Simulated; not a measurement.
# RbFe7, r2SCAN: a self-consistent calculation at fixed positions

Program: an electronic-structure code (development build), plane waves with its own PAW datasets. The cell is a known structure type with other elements put in, then strained and with its atoms displaced. It was generated, and needn't be a real material.

## Input

Lengths are in Å, energies in eV and positions fractional. Keys for the starting density, mixing and convergence are left out.

```yaml
crystal:
  lattice:
    - [3.646459, 0.136961, -0.082805]
    - [0.136961, 3.901999, 0.195936]
    - [-0.205396, 0.486014, 10.059367]
  atoms:
    - { symbol: Rb, position: [0.015614, 0.999802, 0.497003] }
    - { symbol: Fe, position: [0.984517, 0.480926, 0.161524] }
    - { symbol: Fe, position: [0.48823, 0.977146, 0.157885] }
    - { symbol: Fe, position: [0.977136, 0.514922, 0.847929] }
    - { symbol: Fe, position: [0.504746, 0.99566, 0.841839] }
    - { symbol: Fe, position: [0.513748, 0.497373, 0.288973] }
    - { symbol: Fe, position: [0.532788, 0.499916, 0.720001] }
    - { symbol: Fe, position: [0.994451, 0.001342, 0.994507] }
kpoints:
  mp_grid: { grid: [5, 5, 2], shift: [0.5, 0.0, 0.5] }
magnetization:
  spin_polarized: false
scf:
  occupations: { method: cold, width: 0.2059 }
  lower_state_search: "off"
hamiltonian:
  pseudopotentials: { kind: paw }
  xc: r2scan
basis:
  ecutwfc: 500
```

## Result

- Free energy: -34664.9288 eV per cell, -4333.1161 eV per atom (its zero depends on the PAW datasets)
- Energy extrapolated to zero smearing: -34664.9078 eV per cell
- Valence electrons: 121
- k-points at the start of the run: 25
- Spin: not polarised

Electrons near each atom are the smooth valence density's integral over a sphere (radii in Å: Rb 1.40, Fe 1.40). The spheres may overlap, only waves up to 11 Å⁻¹ are summed, and the values aren't ionic charges.

| Atom | Electrons |
|---|---|
| Rb 1 | 7.51 |
| Fe 2 | 15.80 |
| Fe 3 | 15.76 |
| Fe 4 | 16.00 |
| Fe 5 | 15.84 |
| Fe 6 | 15.86 |
| Fe 7 | 15.97 |
| Fe 8 | 15.89 |

Long-wave Fourier components of the smooth valence density, as its integral over the cell times exp(-iG·r), in electrons:

| h k l | d, Å | Re | Im |
|---|---|---|---|
| 0 0 1 | 10.013 | 34.6 | 0.07 |
| 0 0 2 | 5.007 | -27.3 | 3.28 |
| 0 1 0 | 3.880 | -7.41 | 1.58 |
| 0 1 1 | 3.747 | 11.5 | 1.70 |
| 1 0 0 | 3.636 | -7.28 | 6.12 |
| 0 1 -1 | 3.501 | 13.7 | 0.28 |
| 1 0 -1 | 3.473 | 15.6 | 1.62 |
| 1 0 1 | 3.366 | 9.55 | 1.40 |
| 0 0 3 | 3.338 | -25.6 | 1.84 |
| 0 1 2 | 3.228 | 36.6 | -1.19 |
| 1 0 -2 | 3.013 | 37.7 | -4.06 |
| 0 1 -2 | 2.927 | 36.3 | 0.24 |
| 1 0 2 | 2.877 | 34.1 | -3.62 |
| 1 1 0 | 2.760 | -6.86 | -8.33 |

This state isn't known to be the ground state.
